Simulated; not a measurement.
# Ru2Ge2Th, HSE06: a self-consistent calculation at fixed positions

Program: an electronic-structure code (development build), plane waves with its own PAW datasets. The cell is a known structure type with other elements put in, then strained and with its atoms displaced. It was generated, and needn't be a real material.

## Input

Lengths are in Å, energies in eV and positions fractional. Keys for the starting density, mixing and convergence are left out.

```yaml
crystal:
  lattice:
    - [-0.007114, 4.243854, 0.009354]
    - [4.274632, -0.007114, 0.027246]
    - [2.102098, 2.1075, -4.897258]
  atoms:
    - { symbol: Ru, position: [0.744062, 0.274987, 0.481906] }
    - { symbol: Ru, position: [0.249987, 0.777092, 0.508595] }
    - { symbol: Ge, position: [0.342978, 0.351042, 0.289072] }
    - { symbol: Ge, position: [0.617363, 0.597611, 0.755597] }
    - { symbol: Th, position: [0.999698, 0.986889, 0.004407] }
kpoints:
  mp_grid: { grid: [3, 3, 2], shift: [0, 0, 0] }
magnetization:
  spin_polarized: false
scf:
  occupations: { method: cold, width: 0.0111 }
hamiltonian:
  pseudopotentials: { kind: paw }
  xc: hse06
basis:
  ecutwfc: 420
```

## Result

The hybrid ran on the mesh above. Its free energy and density were then corrected to a 5×5×4 mesh, by adding the change that a PBE run showed between the two meshes.

- Free energy: -33592.1262 eV per cell, -6718.4252 eV per atom (its zero depends on the PAW datasets)
- Valence electrons: 72
- k-points at the start of the run: 10
- Spin: not polarised

Electrons near each atom are the smooth valence density's integral over a sphere (radii in Å: Ru 1.40, Ge 1.40, Th 1.40). The spheres may overlap, only waves up to 11 Å⁻¹ are summed, and the values aren't ionic charges.

| Atom | Electrons |
|---|---|
| Ru 1 | 15.51 |
| Ru 2 | 15.51 |
| Ge 3 | 13.81 |
| Ge 4 | 13.48 |
| Th 5 | 8.41 |

Long-wave Fourier components of the smooth valence density, as the integral over the cell of the density times exp(-iG·r), in electrons:

| h k l | d, Å | Re | Im |
|---|---|---|---|
| 0 0 1 | 4.915 | -21.2 | -0.66 |
| 0 1 0 | 3.938 | -9.55 | -2.06 |
| 1 0 0 | 3.903 | -8.81 | -1.78 |
| 0 1 1 | 3.902 | -9.97 | 0.33 |
| 1 0 1 | 3.890 | -6.85 | 0.20 |
| 1 -1 0 | 3.017 | 3.86 | -4.62 |
| 1 1 1 | 3.006 | 3.67 | 5.30 |
| 0 1 -1 | 2.617 | 17.1 | 4.11 |
| 1 0 -1 | 2.599 | 15.6 | 3.90 |
| 1 0 2 | 2.588 | 13.4 | -2.56 |
| 0 1 2 | 2.585 | 20.3 | -2.03 |
| 1 1 0 | 2.579 | 17.8 | -2.53 |
| 1 -1 1 | 2.578 | 18.3 | 3.27 |
| 1 -1 -1 | 2.564 | 15.4 | 2.04 |

This state isn't known to be the ground state.
